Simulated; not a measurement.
# PO2, a composed functional: a self-consistent calculation at fixed positions

Program: an electronic-structure code (development build), plane waves with its own PAW datasets. The system is an isolated atom, molecule or cluster in a periodic box.

## Input

Lengths are in Å, energies in eV and positions fractional. Keys for the starting density, mixing and convergence are left out.

```yaml
crystal:
  lattice:
    - [12.03297, 0.0, 0.0]
    - [0.0, 10.878455, 0.0]
    - [0.0, 0.0, 11.910087]
  atoms:
    - { symbol: P, position: [0.510709308, 0.508021247, 0.490251266] }
    - { symbol: O, position: [0.413785279, 0.457699722, 0.418054525] }
    - { symbol: O, position: [0.586214721, 0.542300278, 0.581945475] }
kpoints:
  mp_grid: { grid: [1, 1, 1], shift: [0.0, 0.0, 0.0] }
magnetization:
  spin_polarized: true
scf:
  occupations: { method: gaussian, width: 0.0204 }
hamiltonian:
  pseudopotentials: { kind: paw }
  xc:
    exchange: { pbe: { weight: 1.0, kappa: 0.512, mu: 0.2695 } }
    correlation: lyp
basis:
  ecutwfc: 420
```

## Result

- Free energy: -1896.9081 eV per cell, -632.3027 eV per atom (its zero depends on the PAW datasets)
- Energy extrapolated to zero smearing: -1896.9081 eV per cell
- Valence electrons: 17
- k-points at the start of the run: 1
- Spin: collinear
- Total spin moment of the cell: about 1.0 μB

Electrons near each atom are the smooth valence density's integral over a sphere (radii in Å: P 1.39, O 0.95). The spheres may overlap, only waves up to 11 Å⁻¹ are summed, and the values aren't ionic charges. The spin moments are the program's own, from other spheres that don't overlap.

| Atom | Electrons | Spin moment, μB |
|---|---|---|
| P 1 | 6.93 | 0.07 |
| O 2 | 5.63 | 0.20 |
| O 3 | 5.73 | 0.14 |

Long-wave Fourier components of the smooth valence density, as its integral over the cell times exp(-iG·r), in electrons:

| h k l | d, Å | Re | Im |
|---|---|---|---|
| 1 0 0 | 12.033 | -14.6 | 0.29 |
| 0 0 1 | 11.910 | -14.8 | -0.29 |
| 0 1 0 | 10.879 | -15.9 | 0.21 |
| 1 0 1 | 8.465 | 9.72 | 0.00 |
| 1 0 -1 | 8.465 | 15.8 | -0.53 |
| 1 1 0 | 8.070 | 12.0 | -0.47 |
| 1 -1 0 | 8.070 | 15.3 | -0.07 |
| 0 1 1 | 8.032 | 12.3 | 0.06 |
| 0 1 -1 | 8.032 | 15.3 | -0.46 |
| 1 1 1 | 6.681 | -6.38 | 0.19 |
| 1 1 -1 | 6.681 | -14.7 | 0.68 |
| 1 -1 1 | 6.681 | -11.8 | -0.18 |
| 1 -1 -1 | 6.681 | -14.9 | 0.30 |
| 2 0 0 | 6.016 | 8.71 | -0.48 |

This state isn't known to be the ground state.
